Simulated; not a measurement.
# Fe2O4Sr2Bi2, PBE: a self-consistent calculation at fixed positions

Program: an electronic-structure code (development build), plane waves with its own PAW datasets. The cell is a known structure type with other elements put in, at an estimated volume. It was generated, and needn't be a real material.

## Input

Lengths are in Å, energies in eV and positions fractional. Keys for the starting density, mixing and convergence are left out.

```yaml
crystal:
  lattice:
    - [5.373018, 0.0, 0.0]
    - [2.686509, -6.19183, 0.0]
    - [0.0, 0.0, -5.248581]
  atoms:
    - { symbol: Fe, position: [0.7445, 0.511, 0.75] }
    - { symbol: Fe, position: [0.2555, 0.489, 0.25] }
    - { symbol: O, position: [0.247, 0.0, 0.0] }
    - { symbol: O, position: [0.753, 0.0, 0.5] }
    - { symbol: O, position: [0.753, 0.0, 0.0] }
    - { symbol: O, position: [0.247, 0.0, 0.5] }
    - { symbol: Sr, position: [0.405, 0.19, 0.75] }
    - { symbol: Sr, position: [0.595, 0.81, 0.25] }
    - { symbol: Bi, position: [0.0739, 0.8522, 0.75] }
    - { symbol: Bi, position: [0.9261, 0.1478, 0.25] }
kpoints:
  mp_grid: { grid: [4, 3, 4], shift: [0.5, 0.0, 0.5] }
magnetization:
  spin_polarized: false
scf:
  occupations: { method: fermi_dirac }
  lower_state_search: "off"
hamiltonian:
  pseudopotentials: { kind: paw }
  xc: pbe
basis:
  ecutwfc: 420
```

## Result

- Free energy: -43102.5725 eV per cell, -4310.2572 eV per atom (its zero depends on the PAW datasets)
- Energy extrapolated to zero smearing: -43102.1483 eV per cell
- Valence electrons: 106
- k-points at the start of the run: 12
- Spin: not polarised

Electrons near each atom are the smooth valence density's integral over a sphere (radii in Å: Fe 1.40, O 0.95, Sr 1.40, Bi 1.40). The spheres may overlap, only waves up to 11 Å⁻¹ are summed, and the values aren't ionic charges.

| Atom | Electrons |
|---|---|
| Fe 1 | 15.06 |
| Fe 2 | 15.06 |
| O 3 | 5.85 |
| O 4 | 5.85 |
| O 5 | 5.85 |
| O 6 | 5.85 |
| Sr 7 | 8.48 |
| Sr 8 | 8.48 |
| Bi 9 | 13.19 |
| Bi 10 | 13.19 |

Long-wave Fourier components of the smooth valence density, as its integral over the cell times exp(-iG·r), in electrons:

| h k l | d, Å | Re | Im |
|---|---|---|---|
| 0 1 0 | 6.192 | 14.2 | 0.00 |
| 1 0 0 | 4.929 | 7.76 | 0.00 |
| 1 1 0 | 4.929 | 7.76 | 0.00 |
| 0 1 1 | 4.004 | -6.33 | 0.00 |
| 0 1 -1 | 4.004 | 6.33 | 0.00 |
| 1 0 1 | 3.593 | -10.2 | 0.00 |
| 1 0 -1 | 3.593 | 10.2 | 0.00 |
| 1 1 1 | 3.593 | 10.2 | 0.00 |
| 1 1 -1 | 3.593 | -10.2 | 0.00 |
| 1 2 0 | 3.273 | 7.85 | 0.00 |
| 1 -1 0 | 3.273 | 7.85 | 0.00 |
| 0 2 0 | 3.096 | 29.7 | 0.00 |
| 1 2 1 | 2.777 | -44.4 | 0.00 |
| 1 2 -1 | 2.777 | 44.4 | 0.00 |

This state isn't known to be the ground state.
